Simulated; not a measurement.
# AuTe5Ru, PBE: a self-consistent calculation at fixed positions

Program: an electronic-structure code (development build), plane waves with its own PAW datasets. The cell is a known structure type with other elements put in, then strained and with its atoms displaced. It was generated, and needn't be a real material.

## Input

Lengths are in Å, energies in eV and positions fractional. Keys for the starting density, mixing and convergence are left out.

```yaml
crystal:
  lattice:
    - [7.476474, -0.002341, 0.003839]
    - [0.041314, 6.71906, -0.002983]
    - [-0.760421, -1.50962, 4.714415]
  atoms:
    - { symbol: Au, position: [0.0051, 0.024225, 0.99628] }
    - { symbol: Te, position: [0.146877, 0.258701, 0.83806] }
    - { symbol: Te, position: [0.855621, 0.732465, 0.212713] }
    - { symbol: Te, position: [0.524916, 0.509419, 0.552438] }
    - { symbol: Te, position: [0.673207, 0.150907, 0.884811] }
    - { symbol: Te, position: [0.313457, 0.888864, 0.122481] }
    - { symbol: Ru, position: [0.489169, 0.516718, 0.01917] }
kpoints:
  mp_grid: { grid: [3, 3, 4], shift: [0.0, 0.0, 0.0] }
magnetization:
  spin_polarized: false
scf:
  occupations: { method: gaussian, width: 0.0113 }
  lower_state_search: "off"
hamiltonian:
  pseudopotentials: { kind: paw }
  xc: pbe
basis:
  ecutwfc: 420
```

## Result

- Free energy: -53924.3222 eV per cell, -7703.4746 eV per atom (its zero depends on the PAW datasets)
- Energy extrapolated to zero smearing: -53924.3219 eV per cell
- Valence electrons: 115
- k-points at the start of the run: 19
- Spin: not polarised

Electrons near each atom are the smooth valence density's integral over a sphere (radii in Å: Au 1.40, Te 1.40, Ru 1.40). The spheres may overlap, only waves up to 11 Å⁻¹ are summed, and the values aren't ionic charges.

| Atom | Electrons |
|---|---|
| Au 1 | 18.17 |
| Te 2 | 14.19 |
| Te 3 | 13.91 |
| Te 4 | 14.12 |
| Te 5 | 13.98 |
| Te 6 | 14.03 |
| Ru 7 | 15.13 |

Long-wave Fourier components of the smooth valence density, as its integral over the cell times exp(-iG·r), in electrons:

| h k l | d, Å | Re | Im |
|---|---|---|---|
| 1 0 0 | 7.384 | -6.08 | 0.06 |
| 0 1 0 | 6.398 | 5.22 | -2.66 |
| 1 -1 0 | 4.940 | 35.9 | -1.81 |
| 1 1 0 | 4.737 | 28.4 | -7.12 |
| 0 0 1 | 4.714 | 44.0 | 0.88 |
| 0 1 -1 | 4.510 | -8.90 | -3.86 |
| 1 0 -1 | 4.290 | 9.76 | -2.39 |
| 1 1 -1 | 4.072 | 16.6 | -7.99 |
| 1 0 1 | 3.718 | 12.5 | -8.59 |
| 2 0 0 | 3.692 | 15.8 | -3.79 |
| 1 -1 1 | 3.658 | -11.9 | 5.67 |
| 0 1 1 | 3.339 | 49.5 | -8.49 |
| 2 -1 0 | 3.258 | 15.0 | 0.84 |
| 1 -1 -1 | 3.207 | 20.5 | 2.16 |

This state isn't known to be the ground state.
